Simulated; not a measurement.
# H2MoLi3Pd3, PBE: a self-consistent calculation at fixed positions

Program: an electronic-structure code (development build), plane waves with its own PAW datasets. The cell is a stack of two films. It was generated, and needn't be a real material.

## Input

Lengths are in Å, energies in eV and positions fractional. Keys for the starting density, mixing and convergence are left out.

```yaml
crystal:
  lattice:
    - [2.688383, 0.014444, 0.0084]
    - [0.64924, -2.586836, -0.001671]
    - [0.042651, 0.020344, 13.613624]
  atoms:
    - { symbol: H, position: [0.44039, 0.507476, 0.036411] }
    - { symbol: H, position: [0.940071, 0.00399, 0.038223] }
    - { symbol: Mo, position: [0.444264, 0.010818, 0.114263] }
    - { symbol: Li, position: [0.755712, 0.71881, 0.250681] }
    - { symbol: Li, position: [0.799094, 0.73337, 0.515094] }
    - { symbol: Li, position: [0.756433, 0.72069, 0.771425] }
    - { symbol: Pd, position: [0.082215, 0.061103, 0.38714] }
    - { symbol: Pd, position: [0.092482, 0.081816, 0.641043] }
    - { symbol: Pd, position: [0.102681, 0.056845, 0.903815] }
kpoints:
  mp_grid: { grid: [7, 7, 2], shift: [0.0, 0.0, 0.5] }
magnetization:
  spin_polarized: false
scf:
  occupations: { method: fermi_dirac }
  lower_state_search: "off"
hamiltonian:
  pseudopotentials: { kind: paw }
  xc: pbe
basis:
  ecutwfc: 420
```

## Result

- Free energy: -26518.3147 eV per cell, -2946.4794 eV per atom (its zero depends on the PAW datasets)
- Energy extrapolated to zero smearing: -26518.2567 eV per cell
- Valence electrons: 79
- k-points at the start of the run: 49
- Spin: not polarised

Electrons near each atom are the smooth valence density's integral over a sphere (radii in Å: H 0.66, Mo 1.40, Li 1.40, Pd 1.40). The spheres may overlap, only waves up to 11 Å⁻¹ are summed, and the values aren't ionic charges.

| Atom | Electrons |
|---|---|
| H 1 | 0.77 |
| H 2 | 0.81 |
| Mo 3 | 13.31 |
| Li 4 | 3.72 |
| Li 5 | 3.85 |
| Li 6 | 3.53 |
| Pd 7 | 17.42 |
| Pd 8 | 17.45 |
| Pd 9 | 17.37 |

Long-wave Fourier components of the smooth valence density, as its integral over the cell times exp(-iG·r), in electrons:

| h k l | d, Å | Re | Im |
|---|---|---|---|
| 0 0 1 | 13.613 | -0.41 | 3.05 |
| 0 0 2 | 6.807 | 5.68 | 2.72 |
| 0 0 3 | 4.538 | 9.55 | -0.43 |
| 0 0 4 | 3.403 | -35.4 | 11.9 |
| 0 0 5 | 2.723 | -4.11 | -2.61 |
| 1 0 0 | 2.611 | 20.3 | -14.0 |
| 0 1 0 | 2.590 | 33.6 | -7.70 |
| 1 0 1 | 2.567 | -7.55 | 8.64 |
| 1 0 -1 | 2.561 | -13.4 | -10.2 |
| 0 1 -1 | 2.546 | -2.89 | -0.63 |
| 0 1 1 | 2.543 | 2.97 | 3.20 |
| 1 0 2 | 2.443 | 4.68 | 9.35 |
| 1 0 -2 | 2.432 | -0.78 | -16.7 |
| 0 1 -2 | 2.423 | 2.61 | -5.44 |

This state isn't known to be the ground state.
